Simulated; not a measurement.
# Tl4S4, PBE with spin-orbit coupling: a self-consistent calculation at fixed positions

Program: an electronic-structure code (development build), plane waves with its own PAW datasets. The cell is a known structure type with other elements put in, at an estimated volume, with no exact symmetry. It was generated, and needn't be a real material.

## Input

Lengths are in Å, energies in eV and positions fractional. Keys for the starting density, mixing and convergence are left out.

```yaml
crystal:
  lattice:
    - [-4.1659168, 4.13559491, 3.34040644]
    - [4.10375341, -4.0965814, 3.22455975]
    - [3.91694948, 3.84761408, -3.29573652]
  atoms:
    - { symbol: Tl, position: [0.761723, 0.257491, 0.496744] }
    - { symbol: Tl, position: [0.249008, 0.752782, 0.501047] }
    - { symbol: Tl, position: [0.259358, 0.242769, 0.031106] }
    - { symbol: Tl, position: [0.7648, 0.768148, 0.012525] }
    - { symbol: S, position: [0.671612, 0.167933, 0.872459] }
    - { symbol: S, position: [0.162309, 0.287805, 0.500802] }
    - { symbol: S, position: [0.30738, 0.791448, 0.137342] }
    - { symbol: S, position: [0.811814, 0.662635, 0.506947] }
kpoints:
  mp_grid: { grid: [4, 4, 4], shift: [0.0, 0.5, 0.5] }
magnetization:
  noncollinear: true
  spin_orbit: true
scf:
  occupations: { method: fermi_dirac }
hamiltonian:
  pseudopotentials: { kind: paw_fr }
  xc: pbe
basis:
  ecutwfc: 420
```

## Result

- Free energy: -49528.9984 eV per cell, -6191.1248 eV per atom (its zero depends on the PAW datasets)
- Energy extrapolated to zero smearing: -49528.9954 eV per cell
- Valence electrons: 76
- k-points at the start of the run: 32
- Spin: spinor wavefunctions, with every site's spin moment under 0.01 μB

Electrons near each atom are the smooth valence density's integral over a sphere (radii in Å: Tl 1.40, S 1.32). The spheres may overlap, only waves up to 11 Å⁻¹ are summed, and the values aren't ionic charges.

| Atom | Electrons |
|---|---|
| Tl 1 | 11.28 |
| Tl 2 | 11.29 |
| Tl 3 | 11.16 |
| Tl 4 | 11.16 |
| S 5 | 5.15 |
| S 6 | 5.14 |
| S 7 | 5.18 |
| S 8 | 5.18 |

Long-wave Fourier components of the smooth valence density, as its integral over the cell times exp(-iG·r), in electrons:

| h k l | d, Å | Re | Im |
|---|---|---|---|
| 1 -1 0 | 5.833 | -3.38 | -0.71 |
| 0 0 1 | 5.482 | -3.22 | -2.93 |
| 1 0 -1 | 5.121 | 0.08 | 0.09 |
| 1 0 0 | 5.094 | 1.50 | 0.04 |
| 0 1 -1 | 5.041 | 3.04 | 0.30 |
| 0 1 0 | 5.033 | 1.28 | -0.17 |
| 1 -1 -1 | 4.004 | 24.8 | 1.92 |
| 1 -1 1 | 3.986 | 25.1 | -2.11 |
| 1 1 -1 | 3.282 | -18.0 | 3.61 |
| 2 -1 -1 | 3.233 | -6.55 | -0.28 |
| 2 -1 0 | 3.221 | 6.80 | 0.16 |
| 1 -2 0 | 3.175 | -5.41 | 1.63 |
| 1 -2 1 | 3.172 | 10.8 | -2.40 |
| 1 0 -2 | 3.097 | 10.4 | 1.30 |

This state isn't known to be the ground state.
